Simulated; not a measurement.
# Cu2FeC6N6, a composed functional: a self-consistent calculation at fixed positions

Program: an electronic-structure code (development build), plane waves with its own PAW datasets. The cell is disordered. It was generated, and needn't be a real material.

## Input

Lengths are in Å, energies in eV and positions fractional. Keys for the starting density, mixing and convergence are left out.

```yaml
crystal:
  lattice:
    - [5.750467, -0.55689, 0.672461]
    - [-0.139234, 7.693428, -0.480181]
    - [-0.436569, -0.636728, 6.358641]
  atoms:
    - { symbol: Cu, position: [0.912299, 0.218574, 0.766519] }
    - { symbol: Cu, position: [0.636731, 0.425559, 0.459367] }
    - { symbol: Fe, position: [0.046835, 0.649515, 0.172131] }
    - { symbol: C, position: [0.149079, 0.331585, 0.334577] }
    - { symbol: C, position: [0.883337, 0.842351, 0.584848] }
    - { symbol: C, position: [0.574313, 0.048836, 0.457019] }
    - { symbol: C, position: [0.512126, 0.545812, 0.106089] }
    - { symbol: C, position: [0.051638, 0.993333, 0.03867] }
    - { symbol: C, position: [0.663042, 0.85774, 0.131808] }
    - { symbol: "N", position: [0.198505, 0.658214, 0.576651] }
    - { symbol: "N", position: [0.766138, 0.645017, 0.832575] }
    - { symbol: "N", position: [0.393545, 0.225804, 0.94004] }
    - { symbol: "N", position: [0.300357, 0.479946, 0.803849] }
    - { symbol: "N", position: [0.363794, 0.830074, 0.879516] }
    - { symbol: "N", position: [0.162003, 0.031159, 0.404745] }
kpoints:
  mp_grid: { grid: [3, 3, 3], shift: [0.0, 0.0, 0.5] }
magnetization:
  spin_polarized: false
scf:
  occupations: { method: fermi_dirac }
  lower_state_search: "off"
hamiltonian:
  pseudopotentials: { kind: paw }
  xc: { exchange: { pbe: 0.71, b88: 0.29 }, correlation: lda }
basis:
  ecutwfc: 420
```

## Result

- Free energy: -21648.2410 eV per cell, -1443.2161 eV per atom (its zero depends on the PAW datasets)
- Energy extrapolated to zero smearing: -21647.9212 eV per cell
- Valence electrons: 108
- k-points at the start of the run: 14
- Spin: not polarised

Electrons near each atom are the smooth valence density's integral over a sphere (radii in Å: Cu 1.40, Fe 1.40, C 1.06, N 1.02). The spheres may overlap, only waves up to 11 Å⁻¹ are summed, and the values aren't ionic charges.

| Atom | Electrons |
|---|---|
| Cu 1 | 17.73 |
| Cu 2 | 17.77 |
| Fe 3 | 14.66 |
| C 4 | 2.88 |
| C 5 | 2.89 |
| C 6 | 2.89 |
| C 7 | 2.93 |
| C 8 | 2.90 |
| C 9 | 2.91 |
| N 10 | 4.12 |
| N 11 | 4.16 |
| N 12 | 4.09 |
| N 13 | 4.13 |
| N 14 | 4.08 |
| N 15 | 4.14 |

Long-wave Fourier components of the smooth valence density, as its integral over the cell times exp(-iG·r), in electrons:

| h k l | d, Å | Re | Im |
|---|---|---|---|
| 0 1 0 | 7.562 | -17.8 | -5.36 |
| 0 0 1 | 6.318 | -4.57 | 5.24 |
| 1 0 0 | 5.770 | 13.0 | 7.20 |
| 0 1 -1 | 5.265 | -9.82 | 4.00 |
| 1 -1 0 | 4.860 | -2.83 | -7.77 |
| 0 1 1 | 4.518 | 24.4 | 18.1 |
| 1 1 0 | 4.355 | 18.8 | -2.50 |
| 1 0 1 | 4.345 | 2.14 | -7.73 |
| 1 0 -1 | 4.181 | 15.5 | -14.7 |
| 1 -1 1 | 4.123 | -25.5 | 11.5 |
| 0 2 0 | 3.781 | -5.90 | -6.47 |
| 1 1 -1 | 3.691 | -30.1 | -5.39 |
| 1 -1 -1 | 3.628 | 20.6 | 12.0 |
| 0 2 -1 | 3.490 | -15.5 | 2.10 |

This state isn't known to be the ground state.
